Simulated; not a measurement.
# Rh2ScSn, PBE: a self-consistent calculation at fixed positions

Program: an electronic-structure code (development build), plane waves with its own PAW datasets. The cell is a known structure type with other elements put in, then strained and with its atoms displaced. It was generated, and needn't be a real material.

## Input

Lengths are in Å, energies in eV and positions fractional. Keys for the starting density, mixing and convergence are left out.

```yaml
crystal:
  lattice:
    - [0.002137, 3.182552, 3.179803]
    - [3.177643, -0.001915, 3.183855]
    - [3.170783, 3.179745, 0.004944]
  atoms:
    - { symbol: Rh, position: [0.26427, 0.23625, 0.280122] }
    - { symbol: Rh, position: [0.77059, 0.712755, 0.786139] }
    - { symbol: Sc, position: [0.514293, 0.49282, 0.491875] }
    - { symbol: Sn, position: [0.961653, 0.997247, 0.025174] }
kpoints:
  mp_grid: { grid: [5, 5, 5], shift: [0.5, 0.5, 0.5] }
magnetization:
  spin_polarized: false
scf:
  occupations: { method: methfessel_paxton, width: 0.0893 }
  lower_state_search: "off"
hamiltonian:
  pseudopotentials: { kind: paw }
  xc: pbe
basis:
  ecutwfc: 420
```

## Result

- Free energy: -20968.7653 eV per cell, -5242.1913 eV per atom (its zero depends on the PAW datasets)
- Energy extrapolated to zero smearing: -20968.7638 eV per cell
- Valence electrons: 59
- k-points at the start of the run: 63
- Spin: not polarised

Electrons near each atom are the smooth valence density's integral over a sphere (radii in Å: Rh 1.40, Sc 1.40, Sn 1.40). The spheres may overlap, only waves up to 11 Å⁻¹ are summed, and the values aren't ionic charges.

| Atom | Electrons |
|---|---|
| Rh 1 | 16.41 |
| Rh 2 | 16.42 |
| Sc 3 | 9.87 |
| Sn 4 | 12.57 |

Long-wave Fourier components of the smooth valence density, as its integral over the cell times exp(-iG·r), in electrons:

| h k l | d, Å | Re | Im |
|---|---|---|---|
| 0 1 0 | 3.675 | 0.29 | -0.46 |
| 1 1 1 | 3.672 | 2.92 | 0.76 |
| 1 0 0 | 3.669 | 2.34 | 2.88 |
| 0 0 1 | 3.664 | 2.46 | -1.98 |
| 1 0 1 | 3.182 | -6.18 | 7.54 |
| 1 1 0 | 3.179 | -7.54 | 0.76 |
| 0 1 1 | 3.173 | -7.36 | 0.52 |
| 2 1 1 | 2.249 | 25.6 | -2.54 |
| 1 2 1 | 2.249 | 26.4 | 0.99 |
| 0 1 -1 | 2.249 | 25.3 | 6.69 |
| 1 -1 0 | 2.249 | 25.7 | -3.49 |
| 1 1 2 | 2.245 | 25.4 | -5.71 |
| 1 0 -1 | 2.243 | 25.8 | 3.22 |
| 1 -1 1 | 1.919 | 2.33 | 0.00 |

This state isn't known to be the ground state.
